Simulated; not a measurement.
# WCu2Se4, a composed functional: a self-consistent calculation at fixed positions

Program: an electronic-structure code (development build), plane waves with its own PAW datasets. The cell is a known structure type with other elements put in, then strained and with its atoms displaced. It was generated, and needn't be a real material.

## Input

Lengths are in Å, energies in eV and positions fractional. Keys for the starting density, mixing and convergence are left out.

```yaml
crystal:
  lattice:
    - [-0.039974, 5.978915, 0.025545]
    - [5.713571, -0.039974, -0.144809]
    - [2.970704, 2.945849, -5.289927]
  atoms:
    - { symbol: W, position: [0.935171, 0.002415, 0.015643] }
    - { symbol: Cu, position: [0.971284, 0.450338, 0.030472] }
    - { symbol: Cu, position: [0.474769, 0.949847, 0.047243] }
    - { symbol: Se, position: [0.389608, 0.36152, 0.74528] }
    - { symbol: Se, position: [0.609511, 0.080641, 0.270866] }
    - { symbol: Se, position: [0.880132, 0.889544, 0.731771] }
    - { symbol: Se, position: [0.119952, 0.633028, 0.242049] }
kpoints:
  mp_grid: { grid: [4, 4, 4], shift: [0.5, 0.0, 0.5] }
magnetization:
  spin_polarized: false
scf:
  occupations: { method: fermi_dirac }
  lower_state_search: "off"
hamiltonian:
  pseudopotentials: { kind: paw }
  xc:
    exchange: { pbe: { weight: 1.0, kappa: 0.857, mu: 0.1392 } }
    correlation: { pbe: { weight: 1.0, beta: 0.0872 } }
basis:
  ecutwfc: 420
```

## Result

- Free energy: -45116.6402 eV per cell, -6445.2343 eV per atom (its zero depends on the PAW datasets)
- Energy extrapolated to zero smearing: -45116.6285 eV per cell
- Valence electrons: 116
- k-points at the start of the run: 32
- Spin: not polarised

Electrons near each atom are the smooth valence density's integral over a sphere (radii in Å: W 1.40, Cu 1.40, Se 1.40). The spheres may overlap, only waves up to 11 Å⁻¹ are summed, and the values aren't ionic charges.

| Atom | Electrons |
|---|---|
| W 1 | 12.56 |
| Cu 2 | 18.54 |
| Cu 3 | 18.79 |
| Se 4 | 14.87 |
| Se 5 | 15.36 |
| Se 6 | 14.99 |
| Se 7 | 15.11 |

Long-wave Fourier components of the smooth valence density, as its integral over the cell times exp(-iG·r), in electrons:

| h k l | d, Å | Re | Im |
|---|---|---|---|
| 0 0 1 | 5.225 | 41.1 | -9.26 |
| 1 0 0 | 5.208 | 8.85 | 4.58 |
| 1 0 1 | 5.171 | 10.3 | 2.93 |
| 0 1 1 | 5.120 | 13.3 | -3.35 |
| 0 1 0 | 4.905 | 15.0 | 1.68 |
| 1 -1 0 | 4.156 | -23.4 | 8.47 |
| 1 1 1 | 4.101 | -22.7 | -1.59 |
| 1 -1 -1 | 3.323 | -26.4 | -44.8 |
| 1 1 2 | 3.276 | -18.1 | -43.8 |
| 1 -1 1 | 3.187 | -18.5 | 57.9 |
| 1 1 0 | 3.179 | -21.7 | 33.2 |
| 0 1 2 | 3.043 | 6.65 | -4.34 |
| 1 0 -1 | 3.021 | 8.57 | 0.66 |
| 1 0 2 | 2.999 | 7.67 | 0.90 |

This state isn't known to be the ground state.
